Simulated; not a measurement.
# F6YCs2Na, a composed functional: a self-consistent calculation at fixed positions

Program: an electronic-structure code (development build), plane waves with its own PAW datasets. The cell matches entry 1539464 of the Crystallography Open Database, at 0.978 times its volume per atom.

## Input

Lengths are in Å, energies in eV and positions fractional. Keys for the starting density, mixing and convergence are left out.

```yaml
crystal:
  lattice:
    - [0.0, 4.504619, 4.504619]
    - [4.504619, 0.0, 4.504619]
    - [4.504619, 4.504619, 0.0]
  atoms:
    - { symbol: F, position: [0.75, 0.25, 0.25] }
    - { symbol: F, position: [0.25, 0.75, 0.25] }
    - { symbol: F, position: [0.25, 0.75, 0.75] }
    - { symbol: F, position: [0.75, 0.25, 0.75] }
    - { symbol: F, position: [0.25, 0.25, 0.75] }
    - { symbol: F, position: [0.75, 0.75, 0.25] }
    - { symbol: "Y", position: [0.0, 0.0, 0.0] }
    - { symbol: Cs, position: [0.25, 0.25, 0.25] }
    - { symbol: Cs, position: [0.75, 0.75, 0.75] }
    - { symbol: Na, position: [0.5, 0.5, 0.5] }
kpoints:
  mp_grid: { grid: [2, 2, 2], shift: [0, 0, 0] }
magnetization:
  spin_polarized: false
scf:
  occupations: { method: cold, width: 0.1656 }
hamiltonian:
  pseudopotentials: { kind: paw }
  xc: { exchange: pbesol, correlation: pbesol, exx: { coeff: 0.118 } }
basis:
  ecutwfc: 420
```

## Result

The hybrid ran on the mesh above. Its free energy and density were then corrected to a 4×4×4 mesh, by adding the change that a PBEsol run showed between the two meshes.

- Free energy: -21304.1783 eV per cell, -2130.4178 eV per atom (its zero depends on the PAW datasets)
- Valence electrons: 80
- k-points at the start of the run: 3
- Spin: not polarised

Electrons near each atom are the smooth valence density's integral over a sphere (radii in Å: F 0.96, Y 1.40, Cs 1.40, Na 1.40). The spheres may overlap, only waves up to 11 Å⁻¹ are summed, and the values aren't ionic charges.

| Atom | Electrons |
|---|---|
| F 1 | 6.71 |
| F 2 | 6.71 |
| F 3 | 6.71 |
| F 4 | 6.71 |
| F 5 | 6.71 |
| F 6 | 6.71 |
| Y 7 | 8.86 |
| Cs 8 | 6.69 |
| Cs 9 | 6.69 |
| Na 10 | 8.50 |

Long-wave Fourier components of the smooth valence density, as its integral over the cell times exp(-iG·r), in electrons:

| h k l | d, Å | Re | Im |
|---|---|---|---|
| 0 0 1 | 5.202 | 0.08 | 0.00 |
| 0 1 0 | 5.202 | 0.08 | 0.00 |
| 1 0 0 | 5.202 | 0.08 | 0.00 |
| 1 1 1 | 5.202 | 0.08 | 0.00 |
| 0 1 1 | 4.505 | 17.2 | 0.00 |
| 1 0 1 | 4.505 | 17.2 | 0.00 |
| 1 1 0 | 4.505 | 17.2 | 0.00 |
| 1 2 1 | 3.185 | 7.68 | 0.00 |
| 2 1 1 | 3.185 | 7.68 | 0.00 |
| 0 1 -1 | 3.185 | 7.68 | 0.00 |
| 1 0 -1 | 3.185 | 7.68 | 0.00 |
| 1 1 2 | 3.185 | 7.68 | 0.00 |
| 1 -1 0 | 3.185 | 7.68 | 0.00 |
| 0 1 2 | 2.716 | -1.72 | 0.00 |

This state isn't known to be the ground state.
